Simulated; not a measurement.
# H2Cu2O3, a composed functional: a self-consistent calculation at fixed positions

Program: an electronic-structure code (development build), plane waves with its own PAW datasets. The cell is a known structure type with other elements put in, at an estimated volume. It was generated, and needn't be a real material.

## Input

Lengths are in Å, energies in eV and positions fractional. Keys for the starting density, mixing and convergence are left out.

```yaml
crystal:
  lattice:
    - [3.04283863, 0.0, 0.0]
    - [-1.52141982, 2.6351776, 0.0]
    - [0.0, 0.0, 7.60463068]
  atoms:
    - { symbol: H, position: [0.3333, 0.6667, 0.5666] }
    - { symbol: H, position: [0.6667, 0.3333, 0.4334] }
    - { symbol: Cu, position: [0.6667, 0.3333, 0.8399] }
    - { symbol: Cu, position: [0.3333, 0.6667, 0.1601] }
    - { symbol: O, position: [0.3333, 0.6667, 0.6949] }
    - { symbol: O, position: [0.6667, 0.3333, 0.3051] }
    - { symbol: O, position: [0.0, 0.0, 0.0] }
kpoints:
  mp_grid: { grid: [7, 7, 3], shift: [0.0, 0.0, 0.0] }
magnetization:
  spin_polarized: false
scf:
  occupations: { method: gaussian, width: 0.0576 }
  lower_state_search: "off"
hamiltonian:
  pseudopotentials: { kind: paw }
  xc: { exchange: r2scan, correlation: pbe }
total_charge: 2
basis:
  ecutwfc: 500
```

## Result

- Free energy: -15010.5755 eV per cell, -2144.3679 eV per atom (its zero depends on the PAW datasets)
- Energy extrapolated to zero smearing: -15010.5727 eV per cell
- Valence electrons: 56
- k-points at the start of the run: 44
- Spin: not polarised

Electrons near each atom are the smooth valence density's integral over a sphere (radii in Å: H 0.66, Cu 1.40, O 0.95). The spheres may overlap, only waves up to 11 Å⁻¹ are summed, and the values aren't ionic charges.

| Atom | Electrons |
|---|---|
| H 1 | 0.98 |
| H 2 | 0.98 |
| Cu 3 | 18.23 |
| Cu 4 | 18.23 |
| O 5 | 5.65 |
| O 6 | 5.65 |
| O 7 | 5.50 |

Long-wave Fourier components of the smooth valence density, as its integral over the cell times exp(-iG·r), in electrons:

| h k l | d, Å | Re | Im |
|---|---|---|---|
| 0 0 1 | 7.605 | 19.4 | 0.00 |
| 0 0 2 | 3.802 | -15.3 | 0.00 |
| 0 1 0 | 2.635 | -13.9 | 0.00 |
| 1 0 0 | 2.635 | -13.9 | 0.00 |
| 1 -1 0 | 2.635 | -13.9 | 0.00 |
| 0 0 3 | 2.535 | -15.8 | 0.00 |
| 0 1 1 | 2.490 | 11.0 | 0.00 |
| 0 1 -1 | 2.490 | -14.2 | 0.00 |
| 1 0 1 | 2.490 | -14.2 | 0.00 |
| 1 0 -1 | 2.490 | 11.0 | 0.00 |
| 1 -1 1 | 2.490 | 11.0 | 0.00 |
| 1 -1 -1 | 2.490 | -14.2 | 0.00 |
| 0 1 2 | 2.166 | 33.5 | 0.00 |
| 0 1 -2 | 2.166 | -12.2 | 0.00 |

This state isn't known to be the ground state.
